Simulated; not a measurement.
# Se4Mo2, r2SCAN: a self-consistent calculation at fixed positions

Program: an electronic-structure code (development build), plane waves with its own PAW datasets. The cell matches entry 2310945 of the Crystallography Open Database, at 1.029 times its volume per atom.

## Input

Lengths are in Å, energies in eV and positions fractional. Keys for the starting density, mixing and convergence are left out.

```yaml
crystal:
  lattice:
    - [1.659566, 2.874451, 0.0]
    - [-1.659566, 2.874451, 0.0]
    - [0.0, 0.0, 13.022141]
  atoms:
    - { symbol: Se, position: [0.3333, 0.3334, 0.625] }
    - { symbol: Se, position: [0.6666, 0.6667, 0.125] }
    - { symbol: Se, position: [0.3333, 0.3334, 0.875] }
    - { symbol: Se, position: [0.6667, 0.6667, 0.375] }
    - { symbol: Mo, position: [0.3333, 0.3334, 0.25] }
    - { symbol: Mo, position: [0.6666, 0.6667, 0.75] }
kpoints:
  mp_grid: { grid: [6, 6, 2], shift: [0.0, 0.0, 0.0] }
magnetization:
  spin_polarized: false
scf:
  occupations: { method: fermi_dirac }
  lower_state_search: "off"
hamiltonian:
  pseudopotentials: { kind: paw }
  xc: r2scan
basis:
  ecutwfc: 500
```

## Result

- Free energy: -31852.1559 eV per cell, -5308.6926 eV per atom (its zero depends on the PAW datasets)
- Energy extrapolated to zero smearing: -31852.1553 eV per cell
- Valence electrons: 92
- k-points at the start of the run: 40
- Spin: not polarised

Electrons near each atom are the smooth valence density's integral over a sphere (radii in Å: Se 1.40, Mo 1.40). The spheres may overlap, only waves up to 11 Å⁻¹ are summed, and the values aren't ionic charges.

| Atom | Electrons |
|---|---|
| Se 1 | 15.23 |
| Se 2 | 15.23 |
| Se 3 | 15.23 |
| Se 4 | 15.23 |
| Mo 5 | 12.84 |
| Mo 6 | 12.84 |

Long-wave Fourier components of the smooth valence density, as its integral over the cell times exp(-iG·r), in electrons:

| h k l | d, Å | Re | Im |
|---|---|---|---|
| 0 0 2 | 6.511 | -24.2 | 0.00 |
| 0 0 4 | 3.256 | -29.0 | 0.00 |
| 0 1 0 | 2.874 | -28.6 | 0.01 |
| 1 0 0 | 2.874 | -28.6 | -0.01 |
| 1 1 0 | 2.874 | -28.6 | 0.00 |
| 0 1 1 | 2.807 | 13.1 | 0.00 |
| 0 1 -1 | 2.807 | -13.1 | 0.00 |
| 1 0 1 | 2.807 | 13.1 | 0.00 |
| 1 0 -1 | 2.807 | -13.1 | 0.00 |
| 1 1 1 | 2.807 | -13.1 | 0.00 |
| 1 1 -1 | 2.807 | 13.1 | -0.01 |
| 0 1 2 | 2.630 | 6.56 | 0.00 |
| 0 1 -2 | 2.630 | 6.56 | 0.00 |
| 1 0 2 | 2.630 | 6.56 | 0.01 |

This state isn't known to be the ground state.
